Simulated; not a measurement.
# CsF6Bi, r2SCAN: a self-consistent calculation at fixed positions

Program: an electronic-structure code (development build), plane waves with its own PAW datasets. The cell is a slab in vacuum. It was generated, and needn't be a real material.

## Input

Lengths are in Å, energies in eV and positions fractional. Keys for the starting density, mixing and convergence are left out.

```yaml
crystal:
  lattice:
    - [5.175471, 0.0, 0.0]
    - [-0.432675, -5.205036, 0.0]
    - [0.0, 0.0, 18.92107103]
  atoms:
    - { symbol: Cs, position: [0.361441, 0.434831, 0.57158401] }
    - { symbol: F, position: [0.753888, 0.704101, 0.46454746] }
    - { symbol: F, position: [0.708772, 0.115003, 0.37625948] }
    - { symbol: F, position: [0.990094, 0.680473, 0.62374052] }
    - { symbol: F, position: [0.198029, 0.24748, 0.41001235] }
    - { symbol: F, position: [0.189275, 0.851561, 0.49081881] }
    - { symbol: F, position: [0.806854, 0.153809, 0.51319563] }
    - { symbol: Bi, position: [0.97282, 0.98781, 0.43041776] }
kpoints:
  mp_grid: { grid: [4, 4, 1], shift: [0.0, 0.0, 0.0] }
magnetization:
  spin_polarized: false
scf:
  occupations: { method: fermi_dirac }
hamiltonian:
  pseudopotentials: { kind: paw }
  xc: r2scan
basis:
  ecutwfc: 500
```

## Result

- Free energy: -22951.1959 eV per cell, -2868.8995 eV per atom (its zero depends on the PAW datasets)
- Energy extrapolated to zero smearing: -22951.1111 eV per cell
- Valence electrons: 66
- k-points at the start of the run: 10
- Spin: not polarised

Electrons near each atom are the smooth valence density's integral over a sphere (radii in Å: Cs 1.40, F 0.96, Bi 1.40). The spheres may overlap, only waves up to 11 Å⁻¹ are summed, and the values aren't ionic charges.

| Atom | Electrons |
|---|---|
| Cs 1 | 6.70 |
| F 2 | 6.76 |
| F 3 | 6.77 |
| F 4 | 6.58 |
| F 5 | 6.88 |
| F 6 | 6.85 |
| F 7 | 6.74 |
| Bi 8 | 14.32 |

Long-wave Fourier components of the smooth valence density, as its integral over the cell times exp(-iG·r), in electrons:

| h k l | d, Å | Re | Im |
|---|---|---|---|
| 0 0 1 | 18.921 | -57.6 | -7.35 |
| 0 0 2 | 9.460 | 36.6 | 12.9 |
| 0 0 3 | 6.307 | -12.9 | -15.4 |
| 0 1 0 | 5.205 | 13.7 | -0.26 |
| 1 0 0 | 5.158 | 19.2 | 4.75 |
| 0 1 1 | 5.019 | -19.8 | -12.2 |
| 0 1 -1 | 5.019 | -5.20 | 11.6 |
| 1 0 1 | 4.976 | -12.5 | -5.23 |
| 1 0 -1 | 4.976 | -20.7 | -2.50 |
| 0 0 4 | 4.730 | -3.73 | 14.5 |
| 0 1 2 | 4.560 | 19.0 | 20.4 |
| 0 1 -2 | 4.560 | -0.06 | -16.7 |
| 1 0 2 | 4.528 | 4.16 | 6.19 |
| 1 0 -2 | 4.528 | 16.1 | -2.22 |

This state isn't known to be the ground state.
